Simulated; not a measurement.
# CsCdBr3Cl, a composed functional: a self-consistent calculation at fixed positions

Program: an electronic-structure code (development build), plane waves with its own PAW datasets. The cell is a crystal's, with a point defect. It was generated, and needn't be a real material.

## Input

Lengths are in Å, energies in eV and positions fractional. Keys for the starting density, mixing and convergence are left out.

```yaml
crystal:
  lattice:
    - [5.701009, 0.013916, -0.122986]
    - [0.013916, 5.586099, 0.020675]
    - [-0.122986, 0.020675, 5.683771]
  atoms:
    - { symbol: Cs, position: [0.024122, 0.97327, 0.991111] }
    - { symbol: Cd, position: [0.502107, 0.48002, 0.478272] }
    - { symbol: Br, position: [0.001325, 0.46068, 0.485335] }
    - { symbol: Br, position: [0.501932, 0.018497, 0.49692] }
    - { symbol: Br, position: [0.460604, 0.506697, 0.966488] }
    - { symbol: Cl, position: [0.189559, 0.765269, 0.498129] }
kpoints:
  mp_grid: { grid: [2, 2, 2], shift: [0, 0, 0] }
magnetization:
  spin_polarized: false
scf:
  occupations: { method: fermi_dirac }
hamiltonian:
  pseudopotentials: { kind: paw }
  xc:
    exchange: pbe
    correlation: pbe
    exx: { coeff: 0.319, omega: 0.311 }
basis:
  ecutwfc: 420
```

## Result

The hybrid ran on the mesh above. Its free energy and density were then corrected to a 3×3×3 mesh, by adding the change that a PBE run showed between the two meshes.

- Free energy: -23374.4472 eV per cell, -3895.7412 eV per atom (its zero depends on the PAW datasets)
- Valence electrons: 57
- k-points at the start of the run: 8
- Spin: not polarised

Electrons near each atom are the smooth valence density's integral over a sphere (radii in Å: Cs 1.40, Cd 1.40, Br 1.40, Cl 1.28). The spheres may overlap, only waves up to 11 Å⁻¹ are summed, and the values aren't ionic charges.

| Atom | Electrons |
|---|---|
| Cs 1 | 6.70 |
| Cd 2 | 18.76 |
| Br 3 | 6.46 |
| Br 4 | 6.26 |
| Br 5 | 6.12 |
| Cl 6 | 6.70 |

Long-wave Fourier components of the smooth valence density, as its integral over the cell times exp(-iG·r), in electrons:

| h k l | d, Å | Re | Im |
|---|---|---|---|
| 1 0 0 | 5.697 | -14.7 | -7.34 |
| 0 0 1 | 5.680 | -22.2 | -1.54 |
| 0 1 0 | 5.586 | -16.0 | 2.72 |
| 1 0 -1 | 4.112 | 14.2 | 1.17 |
| 1 1 0 | 3.999 | 20.7 | 3.56 |
| 0 1 1 | 3.998 | 14.7 | 1.58 |
| 1 -1 0 | 3.978 | 11.5 | -3.92 |
| 0 1 -1 | 3.968 | 15.4 | -1.92 |
| 1 0 1 | 3.938 | 14.4 | 3.47 |
| 1 -1 -1 | 3.314 | 3.01 | 3.76 |
| 1 1 -1 | 3.309 | -4.45 | -0.88 |
| 1 1 1 | 3.232 | -4.63 | -2.32 |
| 1 -1 1 | 3.205 | 1.68 | 2.37 |
| 2 0 0 | 2.849 | 20.6 | -2.27 |

This state isn't known to be the ground state.
